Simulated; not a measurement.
# Y2PdO4, PBE +U with spin-orbit coupling: a self-consistent calculation at fixed positions

Program: an electronic-structure code (development build), plane waves with its own PAW datasets. The cell is a known structure type with other elements put in, at an estimated volume. It was generated, and needn't be a real material.

## Input

Lengths are in Å, energies in eV and positions fractional. Keys for the starting density, mixing and convergence are left out.

```yaml
crystal:
  lattice:
    - [0.0, 3.939428, 0.0]
    - [3.939428, 0.0, 0.0]
    - [1.969714, 1.969714, -6.130159]
  atoms:
    - { symbol: "Y", position: [0.351, 0.351, 0.298] }
    - { symbol: "Y", position: [0.649, 0.649, 0.702] }
    - { symbol: Pd, position: [0.0, 0.0, 0.0], spin: 1, spin_axis: [-0.46409, -0.86633, 0.18463] }
    - { symbol: O, position: [0.5, 0.0, 0.0] }
    - { symbol: O, position: [0.0, 0.5, 0.0] }
    - { symbol: O, position: [0.75, 0.25, 0.5] }
    - { symbol: O, position: [0.25, 0.75, 0.5] }
kpoints:
  mp_grid: { grid: [5, 5, 3], shift: [0.0, 0.0, 0.0] }
magnetization:
  noncollinear: true
  spin_orbit: true
scf:
  occupations: { method: cold, width: 0.0527 }
hamiltonian:
  pseudopotentials: { kind: paw_fr }
  xc: pbe
  hubbard:
    projectors: all-electron-ortho-atomic
    sites: [{ species: Pd, l: d, u_eff: 0.94 }]
basis:
  ecutwfc: 420
```

## Result

- Free energy: -16950.8116 eV per cell, -2421.5445 eV per atom (its zero depends on the PAW datasets)
- Energy extrapolated to zero smearing: -16950.8125 eV per cell
- Valence electrons: 64
- k-points at the start of the run: 38
- Spin: spinor wavefunctions
- Total spin moment of the cell: about (0.0, 0.0, 0.1) μB

Electrons near each atom are the smooth valence density's integral over a sphere (radii in Å: Y 1.40, Pd 1.40, O 0.95). The spheres may overlap, only waves up to 11 Å⁻¹ are summed, and the values aren't ionic charges. The spin moments are the program's own, under a smooth weight round each atom that overlaps its neighbours', so an atom can show some of a neighbour's spin and they needn't add up to the total.

| Atom | Electrons | Spin moment (x, y, z), μB |
|---|---|---|
| Y 1 | 8.84 | 0.00, 0.00, 0.00 |
| Y 2 | 8.84 | 0.00, 0.00, 0.00 |
| Pd 3 | 17.83 | 0.00, 0.00, 0.04 |
| O 4 | 5.71 | 0.00, 0.00, 0.02 |
| O 5 | 5.71 | 0.00, 0.00, 0.02 |
| O 6 | 5.69 | 0.00, 0.00, 0.00 |
| O 7 | 5.69 | 0.00, 0.00, 0.00 |

Eigenvalues of the Hubbard occupation matrices (spin and orbital together):

- Pd 3 4d: 0.49 0.49 0.93 0.93 0.95 0.98 0.99 0.99 0.99 0.99

Long-wave Fourier components of the smooth valence density, as its integral over the cell times exp(-iG·r), in electrons:

| h k l | d, Å | Re | Im |
|---|---|---|---|
| 0 0 1 | 6.130 | 10.5 | 0.00 |
| 0 1 0 | 3.751 | 5.64 | 0.00 |
| 0 1 1 | 3.751 | 5.64 | 0.00 |
| 1 0 0 | 3.751 | 5.64 | 0.00 |
| 1 0 1 | 3.751 | 5.64 | 0.00 |
| 0 0 2 | 3.065 | 21.2 | 0.00 |
| 0 1 2 | 2.836 | 20.3 | 0.00 |
| 0 1 -1 | 2.836 | 20.3 | 0.00 |
| 1 0 2 | 2.836 | 20.3 | 0.00 |
| 1 0 -1 | 2.836 | 20.3 | 0.00 |
| 1 1 1 | 2.786 | 3.33 | 0.00 |
| 1 -1 0 | 2.786 | 3.33 | 0.00 |
| 1 1 0 | 2.536 | 7.62 | 0.00 |
| 1 1 2 | 2.536 | 7.62 | 0.00 |

This state isn't known to be the ground state.
